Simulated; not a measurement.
# Au2Sn2Sr2, a composed functional: a self-consistent calculation at fixed positions

Program: an electronic-structure code (development build), plane waves with its own PAW datasets. The cell is a known structure type with other elements put in, at an estimated volume. It was generated, and needn't be a real material.

## Input

Lengths are in Å, energies in eV and positions fractional. Keys for the starting density, mixing and convergence are left out.

```yaml
crystal:
  lattice:
    - [-2.314018, 3.648154, 3.995351]
    - [4.628037, 0.0, 0.0]
    - [2.314018, 3.648154, -3.995351]
  atoms:
    - { symbol: Au, position: [0.89909, 0.68259, 0.53391] }
    - { symbol: Au, position: [0.46609, 0.68259, 0.10091] }
    - { symbol: Sn, position: [0.3206, 0.013, 0.2946] }
    - { symbol: Sn, position: [0.7054, 0.013, 0.6794] }
    - { symbol: Sr, position: [0.3058, 0.3058, 0.6942] }
    - { symbol: Sr, position: [0.8876, 0.3876, 0.1124] }
kpoints:
  mp_grid: { grid: [2, 3, 2], shift: [0, 0, 0] }
magnetization:
  spin_polarized: false
scf:
  occupations: { method: gaussian, width: 0.027 }
hamiltonian:
  pseudopotentials: { kind: paw }
  xc:
    exchange: pbe
    correlation: pbe
    exx: { coeff: 0.259, omega: 0.233 }
basis:
  ecutwfc: 420
```

## Result

The hybrid ran on the mesh above. Its free energy and density were then corrected to a 4×5×4 mesh, by adding the change that a PBE run showed between the two meshes.

- Free energy: -45459.1835 eV per cell, -7576.5306 eV per atom (its zero depends on the PAW datasets)
- Valence electrons: 86
- k-points at the start of the run: 6
- Spin: not polarised

Electrons near each atom are the smooth valence density's integral over a sphere (radii in Å: Au 1.40, Sn 1.40, Sr 1.40). The spheres may overlap, only waves up to 11 Å⁻¹ are summed, and the values aren't ionic charges.

| Atom | Electrons |
|---|---|
| Au 1 | 18.04 |
| Au 2 | 18.04 |
| Sn 3 | 12.54 |
| Sn 4 | 12.54 |
| Sr 5 | 8.17 |
| Sr 6 | 8.13 |

Long-wave Fourier components of the smooth valence density, as its integral over the cell times exp(-iG·r), in electrons:

| h k l | d, Å | Re | Im |
|---|---|---|---|
| 0 0 1 | 5.388 | -7.86 | -4.66 |
| 1 0 0 | 5.388 | -7.86 | 4.66 |
| 0 1 0 | 4.005 | 1.45 | 14.8 |
| 1 -1 -1 | 4.005 | 1.46 | 14.8 |
| 1 0 -1 | 3.995 | -2.92 | -14.7 |
| 0 1 1 | 3.908 | -1.14 | -0.01 |
| 1 -1 0 | 3.908 | -1.14 | 0.01 |
| 1 0 1 | 3.648 | -27.9 | 0.00 |
| 0 1 -1 | 2.794 | -12.2 | -3.99 |
| 1 1 0 | 2.794 | -12.2 | -3.99 |
| 1 -1 -2 | 2.794 | -12.2 | -3.99 |
| 2 -1 -1 | 2.794 | -12.2 | -3.99 |
| 1 1 1 | 2.697 | -7.57 | -23.1 |
| 1 -1 1 | 2.697 | -7.57 | 23.1 |

This state isn't known to be the ground state.
